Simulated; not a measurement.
# K2CaC2O6, PBE: a self-consistent calculation at fixed positions

Program: an electronic-structure code (development build), plane waves with its own PAW datasets. The cell is a slab in vacuum. It was generated, and needn't be a real material.

## Input

Lengths are in Å, energies in eV and positions fractional. Keys for the starting density, mixing and convergence are left out.

```yaml
crystal:
  lattice:
    - [5.354328, 0.0, 0.0]
    - [0.027771, -8.634878, 0.0]
    - [0.0, 0.0, 11.811703]
  atoms:
    - { symbol: K, position: [0.775721, 0.531975, 0.118223] }
    - { symbol: K, position: [0.769361, 0.899251, 0.212371] }
    - { symbol: Ca, position: [0.279402, 0.21994, 0.163246] }
    - { symbol: C, position: [0.265586, 0.579601, 0.266425] }
    - { symbol: C, position: [0.283509, 0.846829, 0.064575] }
    - { symbol: O, position: [0.571768, 0.263664, 0.015051] }
    - { symbol: O, position: [0.996148, 0.265275, 0.014539] }
    - { symbol: O, position: [0.27975, 0.481116, 0.182977] }
    - { symbol: O, position: [0.505651, 0.792854, 0.02281] }
    - { symbol: O, position: [0.270741, 0.956101, 0.143633] }
    - { symbol: O, position: [0.083335, 0.795382, 0.028248] }
kpoints:
  mp_grid: { grid: [4, 2, 1], shift: [0.5, 0.5, 0.0] }
magnetization:
  spin_polarized: false
scf:
  occupations: { method: fermi_dirac }
  lower_state_search: "off"
hamiltonian:
  pseudopotentials: { kind: paw }
  xc: pbe
basis:
  ecutwfc: 420
```

## Result

- Free energy: -8791.6945 eV per cell, -799.2450 eV per atom (its zero depends on the PAW datasets)
- Energy extrapolated to zero smearing: -8791.5338 eV per cell
- Valence electrons: 72
- k-points at the start of the run: 4
- Spin: not polarised

Electrons near each atom are the smooth valence density's integral over a sphere (radii in Å: K 1.40, Ca 1.40, C 1.06, O 0.95). The spheres may overlap, only waves up to 11 Å⁻¹ are summed, and the values aren't ionic charges.

| Atom | Electrons |
|---|---|
| K 1 | 7.83 |
| K 2 | 7.82 |
| Ca 3 | 8.55 |
| C 4 | 3.96 |
| C 5 | 5.72 |
| O 6 | 5.26 |
| O 7 | 5.26 |
| O 8 | 5.79 |
| O 9 | 5.73 |
| O 10 | 5.89 |
| O 11 | 5.93 |

Long-wave Fourier components of the smooth valence density, as its integral over the cell times exp(-iG·r), in electrons:

| h k l | d, Å | Re | Im |
|---|---|---|---|
| 0 0 1 | 11.812 | 46.4 | -39.8 |
| 0 1 0 | 8.635 | 1.15 | 2.96 |
| 0 1 1 | 6.971 | 4.82 | 0.72 |
| 0 1 -1 | 6.971 | -0.46 | -0.06 |
| 0 0 2 | 5.906 | 6.37 | -35.0 |
| 1 0 0 | 5.354 | -2.34 | -10.8 |
| 1 0 1 | 4.877 | -10.1 | -3.39 |
| 1 0 -1 | 4.877 | 7.47 | -6.52 |
| 0 1 2 | 4.875 | 1.97 | -1.57 |
| 0 1 -2 | 4.875 | 1.62 | 0.32 |
| 1 1 0 | 4.557 | -3.44 | -2.29 |
| 1 -1 0 | 4.544 | 2.11 | -2.38 |
| 0 2 0 | 4.317 | -7.89 | 12.6 |
| 1 1 1 | 4.252 | 3.77 | -1.75 |

This state isn't known to be the ground state.
